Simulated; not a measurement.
# Be2Ru, r2SCAN +U with spin-orbit coupling: a self-consistent calculation at fixed positions

Program: an electronic-structure code (development build), plane waves with its own PAW datasets. The cell is a known structure type with other elements put in, at an estimated volume. It was generated, and needn't be a real material.

## Input

Lengths are in Å, energies in eV and positions fractional. Keys for the starting density, mixing and convergence are left out.

```yaml
crystal:
  lattice:
    - [0.0, 2.349822, 2.349822]
    - [2.349822, 0.0, 2.349822]
    - [2.349822, 2.349822, 0.0]
  atoms:
    - { symbol: Be, position: [0.25, 0.25, 0.25] }
    - { symbol: Be, position: [0.75, 0.75, 0.75] }
    - { symbol: Ru, position: [0.0, 0.0, 0.0], spin: 2, spin_axis: [0.70711, 0.70711, 0.0] }
kpoints:
  mp_grid: { grid: [7, 7, 7], shift: [0.0, 0.0, 0.0] }
magnetization:
  noncollinear: true
  spin_orbit: true
scf:
  occupations: { method: fermi_dirac, width: 0.1108 }
hamiltonian:
  pseudopotentials: { kind: paw_fr }
  xc: r2scan
  hubbard:
    projectors: all-electron-ortho-atomic
    sites: [{ species: Ru, l: d, u_eff: 2.39 }]
basis:
  ecutwfc: 500
```

## Result

- Free energy: -6066.5530 eV per cell, -2022.1843 eV per atom (its zero depends on the PAW datasets)
- Energy extrapolated to zero smearing: -6066.5421 eV per cell
- Valence electrons: 20
- k-points at the start of the run: 64
- Spin: spinor wavefunctions, with every site's spin moment under 0.01 μB

Electrons near each atom are the smooth valence density's integral over a sphere (radii in Å: Be 1.31, Ru 1.40). The spheres may overlap, only waves up to 11 Å⁻¹ are summed, and the values aren't ionic charges.

| Atom | Electrons |
|---|---|
| Be 1 | 3.74 |
| Be 2 | 3.74 |
| Ru 3 | 16.33 |

Eigenvalues of the Hubbard occupation matrices (spin and orbital together):

- Ru 3 4d: 0.86 0.86 0.87 0.87 0.87 0.87 0.89 0.89 0.89 0.89

Long-wave Fourier components of the smooth valence density, as its integral over the cell times exp(-iG·r), in electrons:

| h k l | d, Å | Re | Im |
|---|---|---|---|
| 0 0 1 | 2.713 | 8.86 | 0.00 |
| 0 1 0 | 2.713 | 8.86 | 0.00 |
| 1 0 0 | 2.713 | 8.86 | 0.00 |
| 1 1 1 | 2.713 | 8.86 | 0.00 |
| 0 1 1 | 2.350 | 6.96 | 0.00 |
| 1 0 1 | 2.350 | 6.96 | 0.00 |
| 1 1 0 | 2.350 | 6.96 | 0.00 |
| 0 1 -1 | 1.662 | 3.92 | 0.00 |
| 1 0 -1 | 1.662 | 3.92 | 0.00 |
| 1 1 2 | 1.662 | 3.92 | 0.00 |
| 1 -1 0 | 1.662 | 3.92 | 0.00 |
| 1 2 1 | 1.662 | 3.92 | 0.00 |
| 2 1 1 | 1.662 | 3.92 | 0.00 |
| 1 1 -1 | 1.417 | 2.58 | 0.00 |

This state isn't known to be the ground state.
